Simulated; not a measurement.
# Mg6Cl18Re3, PBE: a self-consistent calculation at fixed positions

Program: an electronic-structure code (development build), plane waves with its own PAW datasets. The cell is a slab in vacuum. It was generated, and needn't be a real material.

## Input

Lengths are in Å, energies in eV and positions fractional. Keys for the starting density, mixing and convergence are left out.

```yaml
crystal:
  lattice:
    - [6.477597, 0.0, 0.0]
    - [-3.212148, -5.737927, 0.0]
    - [0.0, 0.0, 32.03122877]
  atoms:
    - { symbol: Mg, position: [0.363853, 0.634568, 0.3097409] }
    - { symbol: Mg, position: [0.718668, 0.287065, 0.4779603] }
    - { symbol: Mg, position: [0.013566, 0.943755, 0.64827299] }
    - { symbol: Mg, position: [0.038157, 0.955909, 0.39263302] }
    - { symbol: Mg, position: [0.355032, 0.60592, 0.55907336] }
    - { symbol: Mg, position: [0.650522, 0.268158, 0.72831218] }
    - { symbol: Cl, position: [0.882256, 0.116066, 0.30938294] }
    - { symbol: Cl, position: [0.211675, 0.770997, 0.47273201] }
    - { symbol: Cl, position: [0.538834, 0.453398, 0.63975258] }
    - { symbol: Cl, position: [0.511398, 0.906182, 0.39950023] }
    - { symbol: Cl, position: [0.813968, 0.563008, 0.56099882] }
    - { symbol: Cl, position: [0.166924, 0.232152, 0.73128294] }
    - { symbol: Cl, position: [0.512696, 0.458349, 0.39440405] }
    - { symbol: Cl, position: [0.82647, 0.131562, 0.55767992] }
    - { symbol: Cl, position: [0.165883, 0.78826, 0.73383504] }
    - { symbol: Cl, position: [0.866378, 0.654837, 0.30760209] }
    - { symbol: Cl, position: [0.203866, 0.298261, 0.47324261] }
    - { symbol: Cl, position: [0.535169, 0.959552, 0.64583246] }
    - { symbol: Cl, position: [0.335982, 0.121699, 0.3041484] }
    - { symbol: Cl, position: [0.664537, 0.758759, 0.47079673] }
    - { symbol: Cl, position: [0.001261, 0.432165, 0.64763474] }
    - { symbol: Cl, position: [0.027434, 0.447831, 0.39883787] }
    - { symbol: Cl, position: [0.375594, 0.11304, 0.56012223] }
    - { symbol: Cl, position: [0.696825, 0.770624, 0.73463397] }
    - { symbol: Re, position: [0.01385, 0.952213, 0.26536603] }
    - { symbol: Re, position: [0.339013, 0.609794, 0.43134933] }
    - { symbol: Re, position: [0.657392, 0.274791, 0.60372941] }
kpoints:
  mp_grid: { grid: [3, 3, 1], shift: [0.0, 0.0, 0.0] }
magnetization:
  spin_polarized: false
scf:
  occupations: { method: fermi_dirac }
  lower_state_search: "off"
hamiltonian:
  pseudopotentials: { kind: paw }
  xc: pbe
efield:
  axis: 3
  dipole_correction: true
basis:
  ecutwfc: 420
```

## Result

- Free energy: -63582.3223 eV per cell, -2354.9008 eV per atom (its zero depends on the PAW datasets)
- Energy extrapolated to zero smearing: -63581.9467 eV per cell
- Valence electrons: 231
- k-points at the start of the run: 5
- Spin: not polarised

Electrons near each atom are the smooth valence density's integral over a sphere (radii in Å: Mg 1.40, Cl 1.28, Re 1.40). The spheres may overlap, only waves up to 11 Å⁻¹ are summed, and the values aren't ionic charges.

| Atom | Electrons |
|---|---|
| Mg 1 | 8.57 |
| Mg 2 | 8.51 |
| Mg 3 | 8.39 |
| Mg 4 | 8.51 |
| Mg 5 | 8.49 |
| Mg 6 | 8.32 |
| Cl 7 | 6.34 |
| Cl 8 | 6.50 |
| Cl 9 | 6.54 |
| Cl 10 | 6.67 |
| Cl 11 | 6.44 |
| Cl 12 | 6.08 |
| Cl 13 | 6.41 |
| Cl 14 | 6.33 |
| Cl 15 | 6.06 |
| Cl 16 | 6.34 |
| Cl 17 | 6.37 |
| Cl 18 | 6.31 |
| Cl 19 | 6.31 |
| Cl 20 | 6.38 |
| Cl 21 | 6.23 |
| Cl 22 | 6.56 |
| Cl 23 | 6.45 |
| Cl 24 | 6.07 |
| Re 25 | 13.91 |
| Re 26 | 15.24 |
| Re 27 | 14.67 |

Long-wave Fourier components of the smooth valence density, as its integral over the cell times exp(-iG·r), in electrons:

| h k l | d, Å | Re | Im |
|---|---|---|---|
| 0 0 1 | 32.031 | -144 | 1.76 |
| 0 0 2 | 16.016 | -2.11 | 2.23 |
| 0 0 3 | 10.677 | 41.0 | -4.35 |
| 0 0 4 | 8.008 | 3.34 | 2.90 |
| 0 0 5 | 6.406 | -7.46 | -11.1 |
| 0 1 0 | 5.738 | 0.12 | -0.18 |
| 1 0 0 | 5.652 | -3.01 | -0.78 |
| 0 1 1 | 5.648 | 33.2 | -4.13 |
| 0 1 -1 | 5.648 | -8.71 | 9.27 |
| 1 -1 0 | 5.630 | 2.64 | -0.42 |
| 1 0 1 | 5.566 | -6.44 | -13.6 |
| 1 0 -1 | 5.566 | 31.9 | 15.0 |
| 1 -1 1 | 5.545 | 22.4 | -26.1 |
| 1 -1 -1 | 5.545 | -4.35 | 11.8 |

This state isn't known to be the ground state.
